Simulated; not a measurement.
# Au4Lu4Pb2, PBE: a self-consistent calculation at fixed positions

Program: an electronic-structure code (development build), plane waves with its own PAW datasets. The cell is a known structure type with other elements put in, then strained and with its atoms displaced. It was generated, and needn't be a real material.

## Input

Lengths are in Å, energies in eV and positions fractional. Keys for the starting density, mixing and convergence are left out.

```yaml
crystal:
  lattice:
    - [7.879925, -0.040198, -0.028943]
    - [-0.040198, 7.90715, -0.035282]
    - [-0.013393, -0.016327, 3.648843]
  atoms:
    - { symbol: Au, position: [0.365797, 0.870536, 0.995504] }
    - { symbol: Au, position: [0.137945, 0.370916, 0.991789] }
    - { symbol: Au, position: [0.628979, 0.140169, 0.030083] }
    - { symbol: Au, position: [0.864025, 0.618302, 0.990738] }
    - { symbol: Lu, position: [0.161723, 0.672358, 0.479104] }
    - { symbol: Lu, position: [0.325009, 0.173318, 0.515169] }
    - { symbol: Lu, position: [0.834129, 0.327882, 0.531775] }
    - { symbol: Lu, position: [0.644023, 0.824761, 0.499401] }
    - { symbol: Pb, position: [0.005903, 0.017872, 0.996332] }
    - { symbol: Pb, position: [0.508401, 0.498768, 0.032066] }
kpoints:
  mp_grid: { grid: [3, 3, 5], shift: [0.5, 0.0, 0.5] }
magnetization:
  spin_polarized: false
scf:
  occupations: { method: fermi_dirac }
  lower_state_search: "off"
hamiltonian:
  pseudopotentials: { kind: paw }
  xc: pbe
basis:
  ecutwfc: 420
```

## Result

- Free energy: -135346.7325 eV per cell, -13534.6733 eV per atom (its zero depends on the PAW datasets)
- Energy extrapolated to zero smearing: -135346.6452 eV per cell
- Valence electrons: 204
- k-points at the start of the run: 23
- Spin: not polarised

Electrons near each atom are the smooth valence density's integral over a sphere (radii in Å: Au 1.40, Lu 1.40, Pb 1.40). The spheres may overlap, only waves up to 11 Å⁻¹ are summed, and the values aren't ionic charges.

| Atom | Electrons |
|---|---|
| Au 1 | 18.00 |
| Au 2 | 18.01 |
| Au 3 | 17.97 |
| Au 4 | 17.97 |
| Lu 5 | 22.85 |
| Lu 6 | 22.89 |
| Lu 7 | 22.91 |
| Lu 8 | 22.84 |
| Pb 9 | 12.08 |
| Pb 10 | 12.09 |

Long-wave Fourier components of the smooth valence density, as its integral over the cell times exp(-iG·r), in electrons:

| h k l | d, Å | Re | Im |
|---|---|---|---|
| 0 1 0 | 7.907 | -2.40 | -3.01 |
| 1 0 0 | 7.880 | -1.82 | -2.46 |
| 1 -1 0 | 5.610 | -29.6 | -0.16 |
| 1 1 0 | 5.553 | -27.4 | -7.38 |
| 0 2 0 | 3.953 | -29.0 | -1.96 |
| 2 0 0 | 3.940 | -22.2 | -5.35 |
| 0 0 1 | 3.649 | -3.49 | 0.76 |
| 1 -2 0 | 3.548 | 15.8 | 5.67 |
| 2 -1 0 | 3.541 | -17.8 | -6.07 |
| 1 2 0 | 3.519 | -9.38 | -3.71 |
| 2 1 0 | 3.512 | 22.7 | 4.48 |
| 0 1 -1 | 3.324 | -5.83 | -2.10 |
| 1 0 -1 | 3.320 | 2.12 | -2.67 |
| 0 1 1 | 3.302 | 3.65 | -2.58 |

This state isn't known to be the ground state.
